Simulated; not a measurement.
# S4CdOs2, r2SCAN +U with spin-orbit coupling: a self-consistent calculation at fixed positions

Program: an electronic-structure code (development build), plane waves with its own PAW datasets. The cell is a known structure type with other elements put in, at an estimated volume. It was generated, and needn't be a real material.

## Input

Lengths are in Å, energies in eV and positions fractional. Keys for the starting density, mixing and convergence are left out.

```yaml
crystal:
  lattice:
    - [0.0, 5.623777, 0.0]
    - [5.623777, 0.0, 0.0]
    - [2.811888, 2.811888, -5.215436]
  atoms:
    - { symbol: S, position: [0.37, 0.38, 0.74] }
    - { symbol: S, position: [0.62, 0.11, 0.26] }
    - { symbol: S, position: [0.89, 0.88, 0.74] }
    - { symbol: S, position: [0.12, 0.63, 0.26] }
    - { symbol: Cd, position: [0.5, 0.5, 0.0] }
    - { symbol: Os, position: [0.75, 0.25, 0.5], spin: 2, spin_axis: [0.42874, 0.42874, -0.79522] }
    - { symbol: Os, position: [0.0, 0.0, 0.0], spin: -2, spin_axis: [0.42874, 0.42874, -0.79522] }
kpoints:
  mp_grid: { grid: [4, 4, 4], shift: [0.0, 0.0, 0.5] }
magnetization:
  noncollinear: true
  spin_orbit: true
scf:
  occupations: { method: fermi_dirac }
hamiltonian:
  pseudopotentials: { kind: paw_fr }
  xc: r2scan
  hubbard:
    projectors: all-electron-ortho-atomic
    sites: [{ species: Os, l: d, u: 4.59, j: 0.48 }]
basis:
  ecutwfc: 500
```

## Result

- Free energy: -34620.6732 eV per cell, -4945.8105 eV per atom (its zero depends on the PAW datasets)
- Energy extrapolated to zero smearing: -34620.6728 eV per cell
- Valence electrons: 76
- k-points at the start of the run: 64
- Spin: spinor wavefunctions
- Total spin moment of the cell: about (0.0, 0.0, 0.0) μB

Electrons near each atom are the smooth valence density's integral over a sphere (radii in Å: S 1.32, Cd 1.40, Os 1.40). The spheres may overlap, only waves up to 11 Å⁻¹ are summed, and the values aren't ionic charges. The spin moments are the program's own, under a smooth weight round each atom that overlaps its neighbours', so an atom can show some of a neighbour's spin and they needn't add up to the total.

| Atom | Electrons | Spin moment (x, y, z), μB |
|---|---|---|
| S 1 | 5.49 | 0.00, 0.00, 0.00 |
| S 2 | 5.49 | 0.00, 0.01, 0.00 |
| S 3 | 5.49 | -0.01, 0.00, 0.00 |
| S 4 | 5.49 | 0.00, 0.00, 0.00 |
| Cd 5 | 18.90 | 0.00, 0.00, 0.01 |
| Os 6 | 14.56 | 1.00, 1.00, -1.85 |
| Os 7 | 14.57 | -0.99, -1.00, 1.85 |

Eigenvalues of the Hubbard occupation matrices (spin and orbital together):

- Os 6 5d: 0.18 0.21 0.36 0.40 0.44 0.94 0.96 0.96 0.98 0.99
- Os 7 5d: 0.18 0.22 0.35 0.39 0.44 0.94 0.95 0.96 0.98 0.98

Long-wave Fourier components of the smooth valence density, as its integral over the cell times exp(-iG·r), in electrons:

| h k l | d, Å | Re | Im |
|---|---|---|---|
| 0 0 1 | 5.215 | 16.0 | 0.00 |
| 0 1 0 | 4.950 | -3.90 | -12.1 |
| 1 0 0 | 4.950 | -3.90 | 12.1 |
| 0 1 1 | 4.950 | -3.90 | 12.1 |
| 1 0 1 | 4.950 | -3.89 | -12.1 |
| 1 -1 0 | 3.977 | 15.5 | 0.00 |
| 1 1 1 | 3.977 | 15.5 | 0.00 |
| 1 1 0 | 3.162 | 32.8 | 11.4 |
| 1 -1 1 | 3.162 | 32.8 | 11.4 |
| 1 -1 -1 | 3.162 | 32.8 | -11.4 |
| 1 1 2 | 3.162 | 32.8 | -11.4 |
| 0 1 -1 | 2.957 | -4.74 | 8.94 |
| 1 0 -1 | 2.957 | -4.74 | -8.94 |
| 0 1 2 | 2.957 | -4.73 | -8.94 |

This state isn't known to be the ground state.
